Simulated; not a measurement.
# Mn3ZnN, r2SCANh: a self-consistent calculation at fixed positions

Program: an electronic-structure code (development build), plane waves with its own PAW datasets. The cell matches entry 1009051 of the Crystallography Open Database, at 0.983 times its volume per atom.

## Input

Lengths are in Å, energies in eV and positions fractional. Keys for the starting density, mixing and convergence are left out.

```yaml
crystal:
  lattice:
    - [3.87908182, 0.0, 0.0]
    - [0.0, 3.87908182, 0.0]
    - [0.0, 0.0, 3.87908182]
  atoms:
    - { symbol: Mn, position: [0.0, 0.5, 0.5], spin: 4.5 }
    - { symbol: Mn, position: [0.5, 0.0, 0.5], spin: 4.5 }
    - { symbol: Mn, position: [0.5, 0.5, 0.0], spin: 4.5 }
    - { symbol: Zn, position: [0.0, 0.0, 0.0] }
    - { symbol: "N", position: [0.5, 0.5, 0.5] }
kpoints:
  mp_grid: { grid: [5, 5, 5], shift: [0, 0, 0] }
magnetization:
  spin_polarized: true
scf:
  occupations: { method: gaussian, width: 0.062 }
hamiltonian:
  pseudopotentials: { kind: paw }
  xc: r2scanh
basis:
  ecutwfc: 500
```

## Result

- Free energy: -15421.3294 eV per cell, -3084.2659 eV per atom (its zero depends on the PAW datasets)
- Energy extrapolated to zero smearing: -15421.3282 eV per cell
- Valence electrons: 62
- k-points at the start of the run: 10
- Spin: collinear
- Total spin moment of the cell: about 10.6 μB

Electrons near each atom are the smooth valence density's integral over a sphere (radii in Å: Mn 1.40, Zn 1.40, N 1.02). The spheres may overlap, only waves up to 11 Å⁻¹ are summed, and the values aren't ionic charges. The spin moments are the program's own, from other spheres that don't overlap.

| Atom | Electrons | Spin moment, μB |
|---|---|---|
| Mn 1 | 14.92 | 3.19 |
| Mn 2 | 14.92 | 3.19 |
| Mn 3 | 14.92 | 3.19 |
| Zn 4 | 11.59 | -0.21 |
| N 5 | 5.32 | -0.04 |

Long-wave Fourier components of the smooth valence density, as its integral over the cell times exp(-iG·r), in electrons:

| h k l | d, Å | Re | Im |
|---|---|---|---|
| 0 0 1 | 3.879 | -6.18 | 0.00 |
| 0 1 0 | 3.879 | -6.18 | 0.00 |
| 1 0 0 | 3.879 | -6.18 | 0.00 |
| 0 1 1 | 2.743 | 1.37 | 0.00 |
| 0 1 -1 | 2.743 | 1.37 | 0.00 |
| 1 0 1 | 2.743 | 1.37 | 0.00 |
| 1 0 -1 | 2.743 | 1.37 | 0.00 |
| 1 1 0 | 2.743 | 1.37 | 0.00 |
| 1 -1 0 | 2.743 | 1.37 | 0.00 |
| 1 1 1 | 2.240 | 29.5 | 0.00 |
| 1 1 -1 | 2.240 | 29.5 | 0.00 |
| 1 -1 1 | 2.240 | 29.5 | 0.00 |
| 1 -1 -1 | 2.240 | 29.5 | 0.00 |
| 0 0 2 | 1.940 | 30.1 | 0.00 |

This state isn't known to be the ground state.
